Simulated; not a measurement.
# H8Se4, a composed functional: a self-consistent calculation at fixed positions

Program: an electronic-structure code (development build), plane waves with its own PAW datasets. The cell is a known structure type with other elements put in, at an estimated volume. It was generated, and needn't be a real material.

## Input

Lengths are in Å, energies in eV and positions fractional. Keys for the starting density, mixing and convergence are left out.

```yaml
crystal:
  lattice:
    - [4.906834, 0.0, 0.0]
    - [0.0, 4.324654, 0.0]
    - [0.0, 0.0, 7.285375]
  atoms:
    - { symbol: H, position: [0.247, 0.152, 0.841] }
    - { symbol: H, position: [0.753, 0.848, 0.341] }
    - { symbol: H, position: [0.753, 0.152, 0.841] }
    - { symbol: H, position: [0.247, 0.848, 0.341] }
    - { symbol: H, position: [0.5, 0.62, 0.961] }
    - { symbol: H, position: [0.5, 0.38, 0.461] }
    - { symbol: H, position: [0.0, 0.746, 0.672] }
    - { symbol: H, position: [0.0, 0.254, 0.172] }
    - { symbol: Se, position: [0.5, 0.2516, 0.0] }
    - { symbol: Se, position: [0.5, 0.7484, 0.5] }
    - { symbol: Se, position: [0.0, 0.1219, 0.3748] }
    - { symbol: Se, position: [0.0, 0.8781, 0.8748] }
kpoints:
  mp_grid: { grid: [4, 4, 3], shift: [0.0, 0.5, 0.0] }
magnetization:
  spin_polarized: false
scf:
  occupations: { method: fermi_dirac }
  lower_state_search: "off"
hamiltonian:
  pseudopotentials: { kind: paw }
  xc: { exchange: { rpw86: 0.86, b88: 0.14 }, correlation: pbe }
basis:
  ecutwfc: 420
```

## Result

- Free energy: -22121.7506 eV per cell, -1843.4792 eV per atom (its zero depends on the PAW datasets)
- Energy extrapolated to zero smearing: -22121.7497 eV per cell
- Valence electrons: 72
- k-points at the start of the run: 12
- Spin: not polarised

Electrons near each atom are the smooth valence density's integral over a sphere (radii in Å: H 0.66, Se 1.40). The spheres may overlap, only waves up to 11 Å⁻¹ are summed, and the values aren't ionic charges.

| Atom | Electrons |
|---|---|
| H 1 | 0.63 |
| H 2 | 0.63 |
| H 3 | 0.63 |
| H 4 | 0.63 |
| H 5 | 0.61 |
| H 6 | 0.61 |
| H 7 | 0.64 |
| H 8 | 0.64 |
| Se 9 | 15.18 |
| Se 10 | 15.18 |
| Se 11 | 15.23 |
| Se 12 | 15.23 |

Long-wave Fourier components of the smooth valence density, as its integral over the cell times exp(-iG·r), in electrons:

| h k l | d, Å | Re | Im |
|---|---|---|---|
| 1 0 0 | 4.907 | 0.03 | 0.00 |
| 0 1 0 | 4.325 | 19.0 | 0.00 |
| 0 1 1 | 3.719 | -11.6 | -13.5 |
| 0 1 -1 | 3.719 | 11.6 | -13.5 |
| 0 0 2 | 3.643 | 23.3 | 26.4 |
| 1 1 0 | 3.244 | 17.7 | 0.00 |
| 1 -1 0 | 3.244 | 17.7 | 0.00 |
| 1 1 1 | 2.964 | -11.5 | 30.9 |
| 1 1 -1 | 2.964 | 11.5 | 30.9 |
| 1 -1 1 | 2.964 | 11.5 | -30.9 |
| 1 -1 -1 | 2.964 | -11.5 | -30.9 |
| 1 0 2 | 2.925 | -23.2 | 19.9 |
| 1 0 -2 | 2.925 | -23.2 | -19.9 |
| 0 1 2 | 2.786 | -1.75 | 15.8 |

This state isn't known to be the ground state.
